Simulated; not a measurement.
# S4Pt2Ni2, a composed functional: a self-consistent calculation at fixed positions

Program: an electronic-structure code (development build), plane waves with its own PAW datasets. The cell is a known structure type with other elements put in, at an estimated volume. It was generated, and needn't be a real material.

## Input

Lengths are in Å, energies in eV and positions fractional. Keys for the starting density, mixing and convergence are left out.

```yaml
crystal:
  lattice:
    - [2.94354741, 4.7168617, 0.0]
    - [2.94354741, -4.7168617, 0.0]
    - [0.0, 0.0, -4.8811047]
  atoms:
    - { symbol: S, position: [0.33, 0.17, 0.75] }
    - { symbol: S, position: [0.67, 0.83, 0.25] }
    - { symbol: S, position: [0.17, 0.33, 0.25] }
    - { symbol: S, position: [0.83, 0.67, 0.75] }
    - { symbol: Pt, position: [0.345, 0.655, 0.75] }
    - { symbol: Pt, position: [0.655, 0.345, 0.25] }
    - { symbol: Ni, position: [0.0, 0.0, 0.0] }
    - { symbol: Ni, position: [0.0, 0.0, 0.5] }
kpoints:
  mp_grid: { grid: [2, 2, 2], shift: [0, 0, 0] }
magnetization:
  spin_polarized: false
scf:
  occupations: { method: cold, width: 0.0334 }
hamiltonian:
  pseudopotentials: { kind: paw }
  xc:
    exchange: pbe
    correlation: pbe
    exx: { coeff: 0.2, omega: 0.165 }
basis:
  ecutwfc: 420
```

## Result

The hybrid ran on the mesh above. Its free energy and density were then corrected to a 4×4×4 mesh, by adding the change that a PBE run showed between the two meshes.

- Free energy: -40331.3629 eV per cell, -5041.4204 eV per atom (its zero depends on the PAW datasets)
- Valence electrons: 96
- k-points at the start of the run: 6
- Spin: not polarised

Electrons near each atom are the smooth valence density's integral over a sphere (radii in Å: S 1.32, Pt 1.40, Ni 1.38). The spheres may overlap, only waves up to 11 Å⁻¹ are summed, and the values aren't ionic charges.

| Atom | Electrons |
|---|---|
| S 1 | 5.58 |
| S 2 | 5.58 |
| S 3 | 5.58 |
| S 4 | 5.58 |
| Pt 5 | 16.64 |
| Pt 6 | 16.64 |
| Ni 7 | 18.92 |
| Ni 8 | 18.92 |

Long-wave Fourier components of the smooth valence density, as its integral over the cell times exp(-iG·r), in electrons:

| h k l | d, Å | Re | Im |
|---|---|---|---|
| 0 1 0 | 4.994 | 15.5 | 0.00 |
| 1 0 0 | 4.994 | 15.5 | 0.00 |
| 1 -1 0 | 4.717 | 30.1 | 0.00 |
| 0 1 1 | 3.491 | -20.3 | 0.00 |
| 0 1 -1 | 3.491 | 20.3 | 0.00 |
| 1 0 1 | 3.491 | 20.3 | 0.00 |
| 1 0 -1 | 3.491 | -20.3 | 0.00 |
| 1 -1 1 | 3.392 | -12.0 | 0.00 |
| 1 -1 -1 | 3.392 | 12.0 | 0.00 |
| 1 1 0 | 2.943 | 38.5 | 0.00 |
| 1 -2 0 | 2.774 | 45.8 | 0.00 |
| 2 -1 0 | 2.774 | 45.8 | 0.00 |
| 0 2 0 | 2.497 | 14.4 | 0.00 |
| 2 0 0 | 2.497 | 14.4 | 0.00 |

This state isn't known to be the ground state.
